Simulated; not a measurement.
# H2Sn6, a composed functional: a self-consistent calculation at fixed positions

Program: an electronic-structure code (development build), plane waves with its own PAW datasets. The cell is a known structure type with other elements put in, at an estimated volume. It was generated, and needn't be a real material.

## Input

Lengths are in Å, energies in eV and positions fractional. Keys for the starting density, mixing and convergence are left out.

```yaml
crystal:
  lattice:
    - [4.931159, 0.0, 0.0]
    - [-2.465579, 4.270512, 0.0]
    - [0.0, 0.0, 8.742784]
  atoms:
    - { symbol: H, position: [0.3333, 0.6667, 0.25] }
    - { symbol: H, position: [0.6666, 0.3333, 0.75] }
    - { symbol: Sn, position: [0.0, 0.0, 0.25] }
    - { symbol: Sn, position: [0.0, 0.0, 0.75] }
    - { symbol: Sn, position: [0.3333, 0.6667, 0.5833] }
    - { symbol: Sn, position: [0.6666, 0.3333, 0.0833] }
    - { symbol: Sn, position: [0.3333, 0.6667, 0.9167] }
    - { symbol: Sn, position: [0.6667, 0.3334, 0.4167] }
kpoints:
  mp_grid: { grid: [3, 3, 1], shift: [0, 0, 0] }
magnetization:
  spin_polarized: false
scf:
  occupations: { method: fermi_dirac, width: 0.0577 }
hamiltonian:
  pseudopotentials: { kind: paw }
  xc:
    exchange: hjs_pbesol
    correlation: pbesol
    exx: { coeff: 0.217, omega: 0.233 }
basis:
  ecutwfc: 420
```

## Result

The hybrid ran on the mesh above. Its free energy and density were then corrected to a 4×4×2 mesh, by adding the change that a PBEsol run showed between the two meshes.

- Free energy: -35852.4529 eV per cell, -4481.5566 eV per atom (its zero depends on the PAW datasets)
- Valence electrons: 86
- k-points at the start of the run: 5
- Spin: not polarised

Electrons near each atom are the smooth valence density's integral over a sphere (radii in Å: H 0.66, Sn 1.40). The spheres may overlap, only waves up to 11 Å⁻¹ are summed, and the values aren't ionic charges.

| Atom | Electrons |
|---|---|
| H 1 | 0.50 |
| H 2 | 0.50 |
| Sn 3 | 12.05 |
| Sn 4 | 12.05 |
| Sn 5 | 12.13 |
| Sn 6 | 12.13 |
| Sn 7 | 12.13 |
| Sn 8 | 12.13 |

Long-wave Fourier components of the smooth valence density, as its integral over the cell times exp(-iG·r), in electrons:

| h k l | d, Å | Re | Im |
|---|---|---|---|
| 0 0 2 | 4.371 | -1.65 | 0.00 |
| 0 1 0 | 4.271 | -0.89 | 0.00 |
| 1 0 0 | 4.271 | -0.89 | 0.00 |
| 1 -1 0 | 4.271 | -0.89 | -0.01 |
| 0 1 1 | 3.837 | -15.4 | 0.00 |
| 0 1 -1 | 3.837 | 15.4 | -0.01 |
| 1 0 1 | 3.837 | 15.4 | 0.00 |
| 1 0 -1 | 3.837 | -15.4 | 0.00 |
| 1 -1 1 | 3.837 | -15.4 | 0.00 |
| 1 -1 -1 | 3.837 | 15.4 | 0.00 |
| 0 1 2 | 3.055 | -23.9 | 0.00 |
| 0 1 -2 | 3.055 | -23.9 | 0.01 |
| 1 0 2 | 3.055 | -23.9 | 0.00 |
| 1 0 -2 | 3.055 | -23.9 | 0.00 |

This state isn't known to be the ground state.
